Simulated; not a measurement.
# PO, PBE: a self-consistent calculation at fixed positions

Program: an electronic-structure code (development build), plane waves with its own PAW datasets. The cell is a known structure type with other elements put in, at an estimated volume. It was generated, and needn't be a real material.

## Input

Lengths are in Å, energies in eV and positions fractional. Keys for the starting density, mixing and convergence are left out.

```yaml
crystal:
  lattice:
    - [2.82166, 0.0, 0.0]
    - [0.0, 2.82166, 0.0]
    - [0.0, 0.0, 2.82166]
  atoms:
    - { symbol: P, position: [0.5, 0.5, 0.5] }
    - { symbol: O, position: [0.0, 0.0, 0.0] }
kpoints:
  mp_grid: { grid: [6, 6, 6], shift: [0.0, 0.0, 0.0] }
magnetization:
  spin_polarized: false
scf:
  occupations: { method: fermi_dirac }
  lower_state_search: "off"
hamiltonian:
  pseudopotentials: { kind: paw }
  xc: pbe
basis:
  ecutwfc: 420
```

## Result

- Free energy: -1319.3984 eV per cell, -659.6992 eV per atom (its zero depends on the PAW datasets)
- Energy extrapolated to zero smearing: -1319.3838 eV per cell
- Valence electrons: 11
- k-points at the start of the run: 20
- Spin: not polarised

Electrons near each atom are the smooth valence density's integral over a sphere (radii in Å: P 1.39, O 0.95). The spheres may overlap, only waves up to 11 Å⁻¹ are summed, and the values aren't ionic charges.

| Atom | Electrons |
|---|---|
| P 1 | 3.98 |
| O 2 | 5.43 |

Long-wave Fourier components of the smooth valence density, as its integral over the cell times exp(-iG·r), in electrons:

| h k l | d, Å | Re | Im |
|---|---|---|---|
| 0 0 1 | 2.822 | 2.83 | 0.00 |
| 0 1 0 | 2.822 | 2.83 | 0.00 |
| 1 0 0 | 2.822 | 2.83 | 0.00 |
| 0 1 1 | 1.995 | 3.22 | 0.00 |
| 0 1 -1 | 1.995 | 3.22 | 0.00 |
| 1 0 1 | 1.995 | 3.22 | 0.00 |
| 1 0 -1 | 1.995 | 3.22 | 0.00 |
| 1 1 0 | 1.995 | 3.22 | 0.00 |
| 1 -1 0 | 1.995 | 3.22 | 0.00 |
| 1 1 1 | 1.629 | 2.14 | 0.00 |
| 1 1 -1 | 1.629 | 2.14 | 0.00 |
| 1 -1 1 | 1.629 | 2.14 | 0.00 |
| 1 -1 -1 | 1.629 | 2.14 | 0.00 |
| 0 0 2 | 1.411 | 1.35 | 0.00 |

This state isn't known to be the ground state.
